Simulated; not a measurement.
# P2Ir2Ba, a composed functional: a self-consistent calculation at fixed positions

Program: an electronic-structure code (development build), plane waves with its own PAW datasets. The cell is disordered. It was generated, and needn't be a real material.

## Input

Lengths are in Å, energies in eV and positions fractional. Keys for the starting density, mixing and convergence are left out.

```yaml
crystal:
  lattice:
    - [4.602916, 0.756868, -0.730059]
    - [0.428851, 4.552029, 0.026033]
    - [-0.227034, -0.021715, 5.212047]
  atoms:
    - { symbol: P, position: [0.690201, 0.740466, 0.875219] }
    - { symbol: P, position: [0.019329, 0.835347, 0.214226] }
    - { symbol: Ir, position: [0.42748, 0.500321, 0.517514] }
    - { symbol: Ir, position: [0.600191, 0.292465, 0.081614] }
    - { symbol: Ba, position: [0.069717, 0.100086, 0.722979] }
kpoints:
  mp_grid: { grid: [4, 4, 4], shift: [0.0, 0.5, 0.0] }
magnetization:
  spin_polarized: false
scf:
  occupations: { method: gaussian, width: 0.1418 }
  lower_state_search: "off"
hamiltonian:
  pseudopotentials: { kind: paw }
  xc:
    exchange: { pbe: { weight: 1.0, kappa: 0.995, mu: 0.2668 } }
    correlation: pbesol
basis:
  ecutwfc: 420
```

## Result

- Free energy: -31604.1453 eV per cell, -6320.8291 eV per atom (its zero depends on the PAW datasets)
- Energy extrapolated to zero smearing: -31604.1224 eV per cell
- Valence electrons: 54
- k-points at the start of the run: 32
- Spin: not polarised

Electrons near each atom are the smooth valence density's integral over a sphere (radii in Å: P 1.39, Ir 1.40, Ba 1.40). The spheres may overlap, only waves up to 11 Å⁻¹ are summed, and the values aren't ionic charges.

| Atom | Electrons |
|---|---|
| P 1 | 4.80 |
| P 2 | 4.70 |
| Ir 3 | 15.94 |
| Ir 4 | 15.87 |
| Ba 5 | 7.60 |

Long-wave Fourier components of the smooth valence density, as its integral over the cell times exp(-iG·r), in electrons:

| h k l | d, Å | Re | Im |
|---|---|---|---|
| 0 0 1 | 5.108 | 0.38 | 0.28 |
| 1 0 0 | 4.476 | -15.2 | 1.97 |
| 0 1 0 | 4.421 | -10.4 | -10.3 |
| 1 0 -1 | 3.768 | -2.65 | 8.63 |
| 1 1 0 | 3.643 | 21.2 | 9.19 |
| 0 1 1 | 3.428 | 5.68 | -4.59 |
| 0 1 -1 | 3.264 | 10.4 | -9.14 |
| 1 1 -1 | 3.159 | -11.4 | 5.06 |
| 1 0 1 | 3.071 | 4.93 | 15.0 |
| 1 -1 0 | 2.808 | 10.0 | -4.88 |
| 1 1 1 | 2.805 | 3.53 | -1.81 |
| 1 -1 -1 | 2.645 | -3.66 | -16.3 |
| 0 0 2 | 2.554 | 9.23 | -9.07 |
| 1 0 -2 | 2.442 | -14.7 | -5.50 |

This state isn't known to be the ground state.
